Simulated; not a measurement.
# LaFeGe3, a composed functional: a self-consistent calculation at fixed positions

Program: an electronic-structure code (development build), plane waves with its own PAW datasets. The cell is strained, with displaced atoms. It was generated, and needn't be a real material.

## Input

Lengths are in Å, energies in eV and positions fractional. Keys for the starting density, mixing and convergence are left out.

```yaml
crystal:
  lattice:
    - [-0.014484, 4.510064, -0.039207]
    - [4.445841, -0.014484, 0.133024]
    - [2.063755, 2.292568, -5.070855]
  atoms:
    - { symbol: La, position: [0.962412, 0.013668, 0.036239] }
    - { symbol: Fe, position: [0.644444, 0.634675, 0.655479] }
    - { symbol: Ge, position: [0.449176, 0.431611, 0.126003] }
    - { symbol: Ge, position: [0.755537, 0.277987, 0.486192] }
    - { symbol: Ge, position: [0.262177, 0.770993, 0.471003] }
kpoints:
  mp_grid: { grid: [5, 4, 4], shift: [0.5, 0.0, 0.0] }
magnetization:
  spin_polarized: false
scf:
  occupations: { method: fermi_dirac }
  lower_state_search: "off"
hamiltonian:
  pseudopotentials: { kind: paw }
  xc: { exchange: { pbe: 0.39, rpw86: 0.61 }, correlation: pbe }
basis:
  ecutwfc: 420
```

## Result

- Free energy: -23724.5692 eV per cell, -4744.9138 eV per atom (its zero depends on the PAW datasets)
- Energy extrapolated to zero smearing: -23724.5082 eV per cell
- Valence electrons: 69
- k-points at the start of the run: 42
- Spin: not polarised

Electrons near each atom are the smooth valence density's integral over a sphere (radii in Å: La 1.40, Fe 1.40, Ge 1.40). The spheres may overlap, only waves up to 11 Å⁻¹ are summed, and the values aren't ionic charges.

| Atom | Electrons |
|---|---|
| La 1 | 8.24 |
| Fe 2 | 16.07 |
| Ge 3 | 12.98 |
| Ge 4 | 13.17 |
| Ge 5 | 12.98 |

Long-wave Fourier components of the smooth valence density, as its integral over the cell times exp(-iG·r), in electrons:

| h k l | d, Å | Re | Im |
|---|---|---|---|
| 0 0 1 | 5.110 | -16.1 | -1.79 |
| 0 1 0 | 4.164 | -13.5 | 4.85 |
| 1 0 1 | 4.152 | -8.58 | -7.61 |
| 1 0 0 | 4.100 | -13.4 | 8.47 |
| 0 1 1 | 3.986 | -6.50 | -10.8 |
| 1 -1 0 | 3.173 | 6.01 | -2.43 |
| 1 1 1 | 3.155 | 5.22 | 5.49 |
| 0 1 -1 | 2.784 | 10.7 | -6.60 |
| 1 -1 1 | 2.764 | 21.5 | 6.75 |
| 1 0 2 | 2.741 | 12.2 | 11.3 |
| 1 1 0 | 2.721 | 25.9 | -7.70 |
| 1 0 -1 | 2.696 | 10.8 | -6.21 |
| 1 1 2 | 2.649 | 17.8 | -0.92 |
| 1 -1 -1 | 2.632 | 20.8 | -1.74 |

This state isn't known to be the ground state.
